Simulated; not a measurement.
# Rb4O11N4, r2SCAN: a self-consistent calculation at fixed positions

Program: an electronic-structure code (development build), plane waves with its own PAW datasets. The cell is a crystal's, with a point defect. It was generated, and needn't be a real material.

## Input

Lengths are in Å, energies in eV and positions fractional. Keys for the starting density, mixing and convergence are left out.

```yaml
crystal:
  lattice:
    - [5.703331, -0.034229, 0.05968]
    - [-0.031294, 5.220904, 0.030699]
    - [0.101056, 0.056859, 9.807044]
  atoms:
    - { symbol: Rb, position: [0.008726, 0.496013, 0.299245] }
    - { symbol: Rb, position: [0.995412, 0.502378, 0.79881] }
    - { symbol: Rb, position: [0.497072, 0.999835, 0.200223] }
    - { symbol: Rb, position: [0.496352, 0.999486, 0.700553] }
    - { symbol: O, position: [0.001914, 0.001655, 0.128846] }
    - { symbol: O, position: [0.498627, 0.502463, 0.367499] }
    - { symbol: O, position: [0.500926, 0.495964, 0.868478] }
    - { symbol: O, position: [0.188603, 0.000637, 0.432873] }
    - { symbol: O, position: [0.188878, 0.00452, 0.936385] }
    - { symbol: O, position: [0.810504, 0.995425, 0.433904] }
    - { symbol: O, position: [0.809462, 0.007177, 0.935021] }
    - { symbol: O, position: [0.688175, 0.503472, 0.067247] }
    - { symbol: O, position: [0.684118, 0.499537, 0.565901] }
    - { symbol: O, position: [0.311393, 0.4929, 0.063245] }
    - { symbol: O, position: [0.309456, 0.497203, 0.562913] }
    - { symbol: "N", position: [0.001971, 0.004811, 0.000582] }
    - { symbol: "N", position: [0.996965, 0.996986, 0.497502] }
    - { symbol: "N", position: [0.507162, 0.493321, 0.999439] }
    - { symbol: "N", position: [0.502271, 0.495286, 0.500519] }
kpoints:
  mp_grid: { grid: [3, 4, 2], shift: [0.5, 0.0, 0.0] }
magnetization:
  spin_polarized: false
scf:
  occupations: { method: fermi_dirac }
  lower_state_search: "off"
hamiltonian:
  pseudopotentials: { kind: paw }
  xc: r2scan
total_charge: 2
basis:
  ecutwfc: 500
```

## Result

- Free energy: -20902.1363 eV per cell, -1100.1124 eV per atom (its zero depends on the PAW datasets)
- Energy extrapolated to zero smearing: -20901.9320 eV per cell
- Valence electrons: 120
- k-points at the start of the run: 14
- Spin: not polarised

Electrons near each atom are the smooth valence density's integral over a sphere (radii in Å: Rb 1.40, O 0.95, N 1.02). The spheres may overlap, only waves up to 11 Å⁻¹ are summed, and the values aren't ionic charges.

| Atom | Electrons |
|---|---|
| Rb 1 | 7.44 |
| Rb 2 | 7.44 |
| Rb 3 | 7.44 |
| Rb 4 | 7.43 |
| O 5 | 5.92 |
| O 6 | 5.82 |
| O 7 | 5.86 |
| O 8 | 5.87 |
| O 9 | 5.99 |
| O 10 | 5.88 |
| O 11 | 5.87 |
| O 12 | 5.95 |
| O 13 | 5.98 |
| O 14 | 5.89 |
| O 15 | 5.95 |
| N 16 | 6.68 |
| N 17 | 5.92 |
| N 18 | 6.59 |
| N 19 | 6.64 |

Long-wave Fourier components of the smooth valence density, as its integral over the cell times exp(-iG·r), in electrons:

| h k l | d, Å | Re | Im |
|---|---|---|---|
| 0 0 1 | 9.805 | 4.13 | -4.54 |
| 1 0 0 | 5.702 | -5.74 | -0.34 |
| 0 1 0 | 5.220 | -5.50 | -0.99 |
| 1 0 1 | 4.974 | 3.05 | -3.79 |
| 0 0 2 | 4.902 | 22.9 | 5.41 |
| 1 0 -1 | 4.885 | 4.25 | 4.23 |
| 0 1 1 | 4.631 | 3.85 | -4.83 |
| 0 1 -1 | 4.585 | 3.68 | 3.14 |
| 1 -1 0 | 3.874 | 22.6 | -0.31 |
| 1 1 0 | 3.827 | 21.7 | -0.07 |
| 1 0 2 | 3.756 | 0.67 | 8.55 |
| 1 0 -2 | 3.680 | 0.53 | -8.03 |
| 1 -1 1 | 3.610 | 3.81 | -4.13 |
| 1 -1 -1 | 3.596 | 2.57 | 3.39 |

This state isn't known to be the ground state.
